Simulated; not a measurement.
# O4ClTbBi2, PBEsol +U: a self-consistent calculation at fixed positions

Program: an electronic-structure code (development build), plane waves with its own PAW datasets. The cell is a known structure type with other elements put in, at an estimated volume. It was generated, and needn't be a real material.

## Input

Lengths are in Å, energies in eV and positions fractional. Keys for the starting density, mixing and convergence are left out.

```yaml
crystal:
  lattice:
    - [3.785451, 0.0, 0.0]
    - [0.0, 3.785451, 0.0]
    - [0.0, 0.0, 9.174163]
  atoms:
    - { symbol: O, position: [0.5, 0.0, 0.85], spin: 0.0 }
    - { symbol: O, position: [0.0, 0.5, 0.85], spin: 0.0 }
    - { symbol: O, position: [0.5, 0.0, 0.15], spin: 0.0 }
    - { symbol: O, position: [0.0, 0.5, 0.15], spin: 0.0 }
    - { symbol: Cl, position: [0.0, 0.0, 0.5], spin: 0.0 }
    - { symbol: Tb, position: [0.0, 0.0, 0.0], spin: 6.0 }
    - { symbol: Bi, position: [0.5, 0.5, 0.7365], spin: 0.0 }
    - { symbol: Bi, position: [0.5, 0.5, 0.2635], spin: 0.0 }
kpoints:
  mp_grid: { grid: [5, 5, 2], shift: [0.5, 0.5, 0.5] }
magnetization:
  spin_polarized: true
scf:
  occupations: { method: gaussian, width: 0.0454 }
hamiltonian:
  pseudopotentials: { kind: paw }
  xc: pbesol
  hubbard:
    projectors: all-electron-ortho-atomic
    sites: [{ species: Tb, l: f, u_eff: 4.69 }]
    double_counting: amf
basis:
  ecutwfc: 420
```

## Result

- Free energy: -37634.4357 eV per cell, -4704.3045 eV per atom (its zero depends on the PAW datasets)
- Energy extrapolated to zero smearing: -37634.4357 eV per cell
- Valence electrons: 80
- k-points at the start of the run: 25 (the crystal's symmetry wasn't imposed)
- Spin: collinear, with every site's spin moment under 0.01 μB

Electrons near each atom are the smooth valence density's integral over a sphere (radii in Å: O 0.95, Cl 1.28, Tb 1.40, Bi 1.40). The spheres may overlap, only waves up to 11 Å⁻¹ are summed, and the values aren't ionic charges.

| Atom | Electrons |
|---|---|
| O 1 | 5.75 |
| O 2 | 5.75 |
| O 3 | 5.75 |
| O 4 | 5.75 |
| Cl 5 | 6.14 |
| Tb 6 | 16.92 |
| Bi 7 | 12.89 |
| Bi 8 | 12.89 |

Eigenvalues of the Hubbard occupation matrices (spin up; spin down):

- Tb 6 4f: 0.01 0.01 0.03 1.00 1.00 1.00 1.00; 0.01 0.01 0.03 1.00 1.00 1.00 1.00

Long-wave Fourier components of the smooth valence density, as its integral over the cell times exp(-iG·r), in electrons:

| h k l | d, Å | Re | Im |
|---|---|---|---|
| 0 0 1 | 9.174 | 22.5 | 0.00 |
| 0 0 2 | 4.587 | -7.99 | 0.00 |
| 0 1 0 | 3.785 | -1.07 | 0.00 |
| 1 0 0 | 3.785 | -1.07 | 0.00 |
| 0 1 1 | 3.499 | 10.3 | 0.00 |
| 0 1 -1 | 3.499 | 10.3 | 0.00 |
| 1 0 1 | 3.499 | 10.3 | 0.00 |
| 1 0 -1 | 3.499 | 10.3 | 0.00 |
| 0 0 3 | 3.058 | -5.23 | 0.00 |
| 0 1 2 | 2.920 | 29.7 | 0.00 |
| 0 1 -2 | 2.920 | 29.7 | 0.00 |
| 1 0 2 | 2.920 | 29.7 | 0.00 |
| 1 0 -2 | 2.920 | 29.7 | 0.00 |
| 1 1 0 | 2.677 | 10.5 | 0.00 |

This state isn't known to be the ground state. An open f shell has many self-consistent states, and a run often ends in a higher one.
